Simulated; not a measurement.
# Sb2C8Co4, PBE: a self-consistent calculation at fixed positions

Program: an electronic-structure code (development build), plane waves with its own PAW datasets. The cell is a known structure type with other elements put in, then strained and with its atoms displaced. It was generated, and needn't be a real material.

## Input

Lengths are in Å, energies in eV and positions fractional. Keys for the starting density, mixing and convergence are left out.

```yaml
crystal:
  lattice:
    - [0.054464, 4.265324, 4.42901]
    - [4.317801, 0.046292, 4.437182]
    - [4.391256, 4.346951, -0.027163]
  atoms:
    - { symbol: Sb, position: [0.996974, 0.026073, 0.982351] }
    - { symbol: Sb, position: [0.220167, 0.249812, 0.278182] }
    - { symbol: C, position: [0.389334, 0.356892, 0.395444] }
    - { symbol: C, position: [0.381359, 0.870822, 0.867732] }
    - { symbol: C, position: [0.321927, 0.379529, 0.90534] }
    - { symbol: C, position: [0.874308, 0.427945, 0.859133] }
    - { symbol: C, position: [0.844405, 0.379447, 0.387661] }
    - { symbol: C, position: [0.890689, 0.879152, 0.84563] }
    - { symbol: C, position: [0.328616, 0.87619, 0.429997] }
    - { symbol: C, position: [0.879346, 0.877853, 0.369075] }
    - { symbol: Co, position: [0.628254, 0.610486, 0.638273] }
    - { symbol: Co, position: [0.081341, 0.648947, 0.616315] }
    - { symbol: Co, position: [0.621693, 0.636544, 0.133397] }
    - { symbol: Co, position: [0.586932, 0.180157, 0.642129] }
kpoints:
  mp_grid: { grid: [4, 4, 4], shift: [0.0, 0.0, 0.0] }
magnetization:
  spin_polarized: false
scf:
  occupations: { method: cold, width: 0.1672 }
  lower_state_search: "off"
hamiltonian:
  pseudopotentials: { kind: paw }
  xc: pbe
basis:
  ecutwfc: 420
```

## Result

- Free energy: -35455.6337 eV per cell, -2532.5453 eV per atom (its zero depends on the PAW datasets)
- Energy extrapolated to zero smearing: -35455.6345 eV per cell
- Valence electrons: 130
- k-points at the start of the run: 36
- Spin: not polarised

Electrons near each atom are the smooth valence density's integral over a sphere (radii in Å: Sb 1.40, C 1.06, Co 1.39). The spheres may overlap, only waves up to 11 Å⁻¹ are summed, and the values aren't ionic charges.

| Atom | Electrons |
|---|---|
| Sb 1 | 14.04 |
| Sb 2 | 14.33 |
| C 3 | 3.65 |
| C 4 | 3.68 |
| C 5 | 3.68 |
| C 6 | 3.76 |
| C 7 | 3.84 |
| C 8 | 3.63 |
| C 9 | 3.72 |
| C 10 | 3.62 |
| Co 11 | 16.81 |
| Co 12 | 17.28 |
| Co 13 | 16.71 |
| Co 14 | 16.98 |

Long-wave Fourier components of the smooth valence density, as its integral over the cell times exp(-iG·r), in electrons:

| h k l | d, Å | Re | Im |
|---|---|---|---|
| 0 0 1 | 5.095 | -12.0 | 13.2 |
| 1 1 1 | 5.053 | -11.6 | -9.06 |
| 0 1 0 | 4.979 | -12.6 | 6.40 |
| 1 0 0 | 4.966 | -5.77 | 9.45 |
| 1 1 0 | 4.447 | -0.03 | -3.84 |
| 0 1 1 | 4.326 | 4.29 | 0.17 |
| 1 0 1 | 4.282 | -2.80 | 0.66 |
| 1 0 -1 | 3.107 | 16.8 | 2.95 |
| 0 1 -1 | 3.097 | 17.7 | 2.13 |
| 1 2 1 | 3.094 | 20.0 | 4.04 |
| 1 1 2 | 3.089 | 17.0 | 0.35 |
| 2 1 1 | 3.072 | 18.7 | -3.38 |
| 1 -1 0 | 2.999 | 20.4 | -10.8 |
| 1 1 -1 | 2.682 | 24.3 | -25.3 |

This state isn't known to be the ground state.
